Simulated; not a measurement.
# Li2SbAu, a composed functional: a self-consistent calculation at fixed positions

Program: an electronic-structure code (development build), plane waves with its own PAW datasets. The cell is a known structure type with other elements put in, at an estimated volume, with no exact symmetry. It was generated, and needn't be a real material.

## Input

Lengths are in Å, energies in eV and positions fractional. Keys for the starting density, mixing and convergence are left out.

```yaml
crystal:
  lattice:
    - [-0.06494491, 3.3682971, 3.38054835]
    - [3.3175354, 0.00350021, 3.31210424]
    - [3.38989914, 3.37221673, -0.06886454]
  atoms:
    - { symbol: Li, position: [0.21686, 0.265191, 0.248258] }
    - { symbol: Li, position: [0.493367, 0.454689, 0.499708] }
    - { symbol: Sb, position: [0.055454, 0.985755, 0.954653] }
    - { symbol: Au, position: [0.746378, 0.737873, 0.731995] }
kpoints:
  mp_grid: { grid: [5, 5, 5], shift: [0.5, 0.0, 0.0] }
magnetization:
  spin_polarized: false
scf:
  occupations: { method: fermi_dirac, width: 0.1101 }
  lower_state_search: "off"
hamiltonian:
  pseudopotentials: { kind: paw }
  xc:
    exchange: { pbe: { weight: 1.0, kappa: 0.704, mu: 0.1124 } }
    correlation: pbesol
basis:
  ecutwfc: 420
```

## Result

- Free energy: -19791.4649 eV per cell, -4947.8662 eV per atom (its zero depends on the PAW datasets)
- Energy extrapolated to zero smearing: -19791.4570 eV per cell
- Valence electrons: 40
- k-points at the start of the run: 63
- Spin: not polarised

Electrons near each atom are the smooth valence density's integral over a sphere (radii in Å: Li 1.40, Sb 1.40, Au 1.40). The spheres may overlap, only waves up to 11 Å⁻¹ are summed, and the values aren't ionic charges.

| Atom | Electrons |
|---|---|
| Li 1 | 2.62 |
| Li 2 | 2.58 |
| Sb 3 | 13.13 |
| Au 4 | 17.81 |

Long-wave Fourier components of the smooth valence density, as the integral over the cell of the density times exp(-iG·r), in electrons:

| h k l | d, Å | Re | Im |
|---|---|---|---|
| 0 0 1 | 3.956 | 6.64 | 15.1 |
| 1 0 0 | 3.950 | 8.17 | 8.41 |
| 1 1 1 | 3.851 | 11.3 | -12.1 |
| 0 1 0 | 3.845 | 7.31 | 12.3 |
| 0 1 1 | 3.384 | -3.67 | 1.88 |
| 1 1 0 | 3.379 | -3.51 | -3.37 |
| 1 0 1 | 3.369 | -2.99 | -2.73 |
| 1 0 -1 | 2.441 | 18.5 | -4.72 |
| 1 1 2 | 2.390 | 18.5 | 5.82 |
| 0 1 -1 | 2.385 | 19.2 | -1.40 |
| 2 1 1 | 2.385 | 18.6 | 1.02 |
| 1 -1 0 | 2.385 | 18.6 | -3.38 |
| 1 2 1 | 2.344 | 18.3 | 4.30 |
| 0 1 2 | 2.064 | 5.62 | -2.26 |

This state isn't known to be the ground state.
